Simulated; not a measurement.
# Pt2, a composed functional: a self-consistent calculation at fixed positions

Program: an electronic-structure code (development build), plane waves with its own PAW datasets. The system is an isolated atom, molecule or cluster in a periodic box.

## Input

Lengths are in Å, energies in eV and positions fractional. Keys for the starting density, mixing and convergence are left out.

```yaml
crystal:
  lattice:
    - [12.641785, 0.0, 0.0]
    - [0.0, 11.775186, 0.0]
    - [0.0, 0.0, 12.625944]
  atoms:
    - { symbol: Pt, position: [0.01067, 0.012154, 0.804867] }
    - { symbol: Pt, position: [0.153594, 0.038436, 0.940396] }
kpoints:
  mp_grid: { grid: [1, 1, 1], shift: [0.0, 0.0, 0.0] }
magnetization:
  spin_polarized: false
scf:
  occupations: { method: fermi_dirac }
  lower_state_search: "off"
hamiltonian:
  pseudopotentials: { kind: paw }
  xc: { exchange: r2scan, correlation: pbe }
basis:
  ecutwfc: 500
```

## Result

- Free energy: -25060.5565 eV per cell, -12530.2783 eV per atom (its zero depends on the PAW datasets)
- Energy extrapolated to zero smearing: -25060.3462 eV per cell
- Valence electrons: 36
- k-points at the start of the run: 1
- Spin: not polarised

Electrons near each atom are the smooth valence density's integral over a sphere (radii in Å: Pt 1.40). The spheres may overlap, only waves up to 11 Å⁻¹ are summed, and the values aren't ionic charges.

| Atom | Electrons |
|---|---|
| Pt 1 | 16.62 |
| Pt 2 | 16.62 |

Long-wave Fourier components of the smooth valence density, as its integral over the cell times exp(-iG·r), in electrons:

| h k l | d, Å | Re | Im |
|---|---|---|---|
| 1 0 0 | 12.642 | 27.4 | -15.5 |
| 0 0 1 | 12.626 | 22.2 | 22.9 |
| 0 1 0 | 11.775 | 34.1 | -5.47 |
| 1 0 1 | 8.934 | 21.1 | 6.18 |
| 1 0 -1 | 8.934 | 8.48 | -32.6 |
| 1 1 0 | 8.616 | 22.7 | -18.2 |
| 1 -1 0 | 8.616 | 29.4 | -11.0 |
| 0 1 1 | 8.611 | 23.6 | 17.6 |
| 0 1 -1 | 8.611 | 18.2 | -25.9 |
| 1 1 1 | 7.117 | 19.0 | 2.39 |
| 1 1 -1 | 7.117 | 3.08 | -32.2 |
| 1 -1 1 | 7.117 | 20.9 | 9.92 |
| 1 -1 -1 | 7.117 | 13.0 | -29.7 |
| 2 0 0 | 6.321 | 10.3 | -17.2 |

This state isn't known to be the ground state.
